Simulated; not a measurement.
# Ag10Lu2, PBE: a self-consistent calculation at fixed positions

Program: an electronic-structure code (development build), plane waves with its own PAW datasets. The cell is a known structure type with other elements put in, then strained and with its atoms displaced. It was generated, and needn't be a real material.

## Input

Lengths are in Å, energies in eV and positions fractional. Keys for the starting density, mixing and convergence are left out.

```yaml
crystal:
  lattice:
    - [5.885268, -0.005323, 0.008378]
    - [-2.947244, 5.081616, -0.018415]
    - [0.013839, -0.027134, 9.683414]
  atoms:
    - { symbol: Ag, position: [0.334316, 0.741789, 0.627737] }
    - { symbol: Ag, position: [0.621409, 0.313329, 0.13946] }
    - { symbol: Ag, position: [0.107379, 0.747751, 0.957093] }
    - { symbol: Ag, position: [0.374588, 0.223889, 0.484185] }
    - { symbol: Ag, position: [0.169157, 0.356762, 0.970346] }
    - { symbol: Ag, position: [0.806406, 0.128666, 0.466119] }
    - { symbol: Ag, position: [0.675164, 0.785471, 0.970969] }
    - { symbol: Ag, position: [0.838576, 0.675251, 0.438978] }
    - { symbol: Ag, position: [0.052302, 0.061596, 0.201575] }
    - { symbol: Ag, position: [0.968978, 0.971718, 0.71454] }
    - { symbol: Lu, position: [0.305532, 0.628075, 0.257507] }
    - { symbol: Lu, position: [0.683986, 0.374944, 0.746525] }
kpoints:
  mp_grid: { grid: [4, 4, 2], shift: [0.0, 0.5, 0.5] }
magnetization:
  spin_polarized: false
scf:
  occupations: { method: fermi_dirac }
  lower_state_search: "off"
hamiltonian:
  pseudopotentials: { kind: paw }
  xc: pbe
basis:
  ecutwfc: 420
```

## Result

- Free energy: -105369.2019 eV per cell, -8780.7668 eV per atom (its zero depends on the PAW datasets)
- Energy extrapolated to zero smearing: -105369.1117 eV per cell
- Valence electrons: 240
- k-points at the start of the run: 16
- Spin: not polarised

Electrons near each atom are the smooth valence density's integral over a sphere (radii in Å: Ag 1.40, Lu 1.40). The spheres may overlap, only waves up to 11 Å⁻¹ are summed, and the values aren't ionic charges.

| Atom | Electrons |
|---|---|
| Ag 1 | 17.85 |
| Ag 2 | 17.84 |
| Ag 3 | 18.06 |
| Ag 4 | 17.98 |
| Ag 5 | 18.08 |
| Ag 6 | 17.97 |
| Ag 7 | 18.00 |
| Ag 8 | 17.97 |
| Ag 9 | 18.00 |
| Ag 10 | 17.96 |
| Lu 11 | 22.58 |
| Lu 12 | 22.59 |

Long-wave Fourier components of the smooth valence density, as its integral over the cell times exp(-iG·r), in electrons:

| h k l | d, Å | Re | Im |
|---|---|---|---|
| 0 0 1 | 9.683 | -0.67 | -1.43 |
| 1 -1 0 | 5.096 | 15.3 | -5.39 |
| 1 0 0 | 5.088 | 11.6 | 2.27 |
| 0 1 0 | 5.079 | -6.04 | 4.35 |
| 0 0 2 | 4.842 | 12.9 | -6.20 |
| 1 -1 1 | 4.520 | 21.6 | 3.12 |
| 0 1 -1 | 4.508 | -9.33 | 4.84 |
| 1 0 -1 | 4.505 | 28.2 | -13.0 |
| 1 0 1 | 4.504 | -7.90 | -7.34 |
| 1 -1 -1 | 4.500 | -10.4 | 13.2 |
| 0 1 1 | 4.487 | -19.4 | 12.6 |
| 1 -1 2 | 3.519 | 3.10 | 12.2 |
| 0 1 -2 | 3.514 | 17.3 | 14.6 |
| 1 0 -2 | 3.508 | 11.2 | -10.4 |

This state isn't known to be the ground state.
